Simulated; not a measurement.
# MoO3La, PBEsol: a self-consistent calculation at fixed positions

Program: an electronic-structure code (development build), plane waves with its own PAW datasets. The cell is a known structure type with other elements put in, at an estimated volume. It was generated, and needn't be a real material.

## Input

Lengths are in Å, energies in eV and positions fractional. Keys for the starting density, mixing and convergence are left out.

```yaml
crystal:
  lattice:
    - [4.22971712, 0.0, 0.0]
    - [0.0, 4.22971712, 0.0]
    - [0.0, 0.0, 4.22971712]
  atoms:
    - { symbol: Mo, position: [0.0, 0.0, 0.0], spin: 3.0 }
    - { symbol: O, position: [0.5, 0.0, 0.0] }
    - { symbol: O, position: [0.0, 0.5, 0.0] }
    - { symbol: O, position: [0.0, 0.0, 0.5] }
    - { symbol: La, position: [0.5, 0.5, 0.5] }
kpoints:
  mp_grid: { grid: [4, 4, 4], shift: [0.5, 0.5, 0.5] }
magnetization:
  spin_polarized: true
scf:
  occupations: { method: fermi_dirac }
hamiltonian:
  pseudopotentials: { kind: paw }
  xc: pbesol
basis:
  ecutwfc: 420
```

## Result

- Free energy: -12744.6466 eV per cell, -2548.9293 eV per atom (its zero depends on the PAW datasets)
- Energy extrapolated to zero smearing: -12744.5945 eV per cell
- Valence electrons: 43
- k-points at the start of the run: 4
- Spin: collinear
- Total spin moment of the cell: about 1.4 μB

Electrons near each atom are the smooth valence density's integral over a sphere (radii in Å: Mo 1.40, O 0.95, La 1.40). The spheres may overlap, only waves up to 11 Å⁻¹ are summed, and the values aren't ionic charges. The spin moments are the program's own, from other spheres that don't overlap.

| Atom | Electrons | Spin moment, μB |
|---|---|---|
| Mo 1 | 12.77 | 0.72 |
| O 2 | 5.60 | 0.06 |
| O 3 | 5.60 | 0.06 |
| O 4 | 5.60 | 0.06 |
| La 5 | 8.01 | 0.07 |

Long-wave Fourier components of the smooth valence density, as its integral over the cell times exp(-iG·r), in electrons:

| h k l | d, Å | Re | Im |
|---|---|---|---|
| 0 0 1 | 4.230 | 9.07 | 0.00 |
| 0 1 0 | 4.230 | 9.07 | 0.00 |
| 1 0 0 | 4.230 | 9.07 | 0.00 |
| 0 1 1 | 2.991 | 7.11 | 0.00 |
| 0 1 -1 | 2.991 | 7.11 | 0.00 |
| 1 0 1 | 2.991 | 7.11 | 0.00 |
| 1 0 -1 | 2.991 | 7.11 | 0.00 |
| 1 1 0 | 2.991 | 7.11 | 0.00 |
| 1 -1 0 | 2.991 | 7.11 | 0.00 |
| 1 1 1 | 2.442 | -8.03 | 0.00 |
| 1 1 -1 | 2.442 | -8.03 | 0.00 |
| 1 -1 1 | 2.442 | -8.03 | 0.00 |
| 1 -1 -1 | 2.442 | -8.03 | 0.00 |
| 0 0 2 | 2.115 | 16.1 | 0.00 |

This state isn't known to be the ground state.
